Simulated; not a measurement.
# I2Cl4Cs2, PBE: a self-consistent calculation at fixed positions

Program: an electronic-structure code (development build), plane waves with its own PAW datasets. The cell is a crystal's, with a point defect. It was generated, and needn't be a real material.

## Input

Lengths are in Å, energies in eV and positions fractional. Keys for the starting density, mixing and convergence are left out.

```yaml
crystal:
  lattice:
    - [-3.979084, 4.079328, 4.63214]
    - [4.036938, -4.0496, 4.657625]
    - [4.073798, 4.144314, -4.605205]
  atoms:
    - { symbol: I, position: [0.294421, 0.291702, 0.923797] }
    - { symbol: I, position: [0.709443, 0.667893, 0.036822] }
    - { symbol: Cl, position: [0.231887, 0.229729, 0.41194] }
    - { symbol: Cl, position: [0.181578, 0.809265, 0.015268] }
    - { symbol: Cl, position: [0.805791, 0.792508, 0.605136] }
    - { symbol: Cl, position: [0.78315, 0.200975, 0.010562] }
    - { symbol: Cs, position: [0.763328, 0.321155, 0.579377] }
    - { symbol: Cs, position: [0.256602, 0.749632, 0.50151] }
kpoints:
  mp_grid: { grid: [3, 3, 3], shift: [0.0, 0.0, 0.0] }
magnetization:
  spin_polarized: false
scf:
  occupations: { method: fermi_dirac }
  lower_state_search: "off"
hamiltonian:
  pseudopotentials: { kind: paw }
  xc: pbe
basis:
  ecutwfc: 420
```

## Result

- Free energy: -30690.7843 eV per cell, -3836.3480 eV per atom (its zero depends on the PAW datasets)
- Energy extrapolated to zero smearing: -30690.5955 eV per cell
- Valence electrons: 80
- k-points at the start of the run: 14
- Spin: not polarised

Electrons near each atom are the smooth valence density's integral over a sphere (radii in Å: I 1.40, Cl 1.28, Cs 1.40). The spheres may overlap, only waves up to 11 Å⁻¹ are summed, and the values aren't ionic charges.

| Atom | Electrons |
|---|---|
| I 1 | 14.85 |
| I 2 | 14.86 |
| Cl 3 | 6.04 |
| Cl 4 | 6.04 |
| Cl 5 | 6.05 |
| Cl 6 | 6.04 |
| Cs 7 | 6.69 |
| Cs 8 | 6.68 |

Long-wave Fourier components of the smooth valence density, as its integral over the cell times exp(-iG·r), in electrons:

| h k l | d, Å | Re | Im |
|---|---|---|---|
| 1 0 0 | 6.176 | -0.95 | 0.22 |
| 0 1 0 | 6.147 | -7.56 | -1.09 |
| 0 1 -1 | 6.138 | -11.5 | 0.03 |
| 1 0 -1 | 6.071 | -5.74 | 3.34 |
| 0 0 1 | 5.841 | 16.9 | 6.05 |
| 1 -1 0 | 5.708 | 18.4 | -7.80 |
| 1 1 -1 | 4.644 | -4.07 | 0.75 |
| 1 -1 1 | 4.111 | 15.9 | -0.89 |
| 1 -1 -1 | 4.054 | 15.3 | -4.51 |
| 1 1 0 | 3.659 | -9.75 | -2.19 |
| 1 1 -2 | 3.612 | 5.44 | 4.99 |
| 0 2 -1 | 3.611 | -0.17 | -3.69 |
| 2 0 -1 | 3.595 | -4.61 | -0.47 |
| 1 0 1 | 3.452 | -3.66 | 1.95 |

This state isn't known to be the ground state.
